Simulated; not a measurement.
# SiI2, a composed functional: a self-consistent calculation at fixed positions

Program: an electronic-structure code (development build), plane waves with its own PAW datasets. The cell is a known structure type with other elements put in, at an estimated volume, with no exact symmetry. It was generated, and needn't be a real material.

## Input

Lengths are in Å, energies in eV and positions fractional. Keys for the starting density, mixing and convergence are left out.

```yaml
crystal:
  lattice:
    - [2.11333903, 3.66524474, -0.00386129]
    - [-2.09541211, 3.65489413, -0.02907701]
    - [0.04084679, -0.03080499, 6.80855186]
  atoms:
    - { symbol: Si, position: [0.044052, 0.048113, 0.022594] }
    - { symbol: I, position: [0.378619, 0.35976, 0.271223] }
    - { symbol: I, position: [0.337396, 0.300745, 0.71351] }
kpoints:
  mp_grid: { grid: [5, 5, 3], shift: [0.5, 0.0, 0.0] }
magnetization:
  spin_polarized: false
scf:
  occupations: { method: fermi_dirac }
  lower_state_search: "off"
hamiltonian:
  pseudopotentials: { kind: paw }
  xc: { exchange: { b88: 0.16, rpbe: 0.84 }, correlation: pbe }
basis:
  ecutwfc: 420
```

## Result

- Free energy: -15685.9230 eV per cell, -5228.6410 eV per atom (its zero depends on the PAW datasets)
- Energy extrapolated to zero smearing: -15685.9209 eV per cell
- Valence electrons: 38
- k-points at the start of the run: 38
- Spin: not polarised

Electrons near each atom are the smooth valence density's integral over a sphere (radii in Å: Si 1.40, I 1.40). The spheres may overlap, only waves up to 11 Å⁻¹ are summed, and the values aren't ionic charges.

| Atom | Electrons |
|---|---|
| Si 1 | 2.69 |
| I 2 | 15.08 |
| I 3 | 15.08 |

Long-wave Fourier components of the smooth valence density, as its integral over the cell times exp(-iG·r), in electrons:

| h k l | d, Å | Re | Im |
|---|---|---|---|
| 0 0 1 | 6.808 | -2.47 | -0.58 |
| 1 1 0 | 3.660 | -7.17 | 19.9 |
| 1 0 0 | 3.656 | -13.1 | -18.5 |
| 0 1 0 | 3.641 | -9.63 | -20.6 |
| 0 0 2 | 3.404 | -19.6 | -2.41 |
| 1 1 -1 | 3.236 | 0.13 | 2.33 |
| 0 1 -1 | 3.231 | 1.07 | -0.30 |
| 1 0 1 | 3.229 | 4.91 | 4.78 |
| 1 0 -1 | 3.213 | 1.84 | 0.63 |
| 1 1 1 | 3.212 | 5.20 | -9.93 |
| 0 1 1 | 3.191 | 4.37 | 6.30 |
| 0 1 -2 | 2.505 | 9.93 | 13.8 |
| 1 1 -2 | 2.504 | 5.35 | -16.3 |
| 1 0 2 | 2.499 | 8.61 | 12.2 |

This state isn't known to be the ground state.
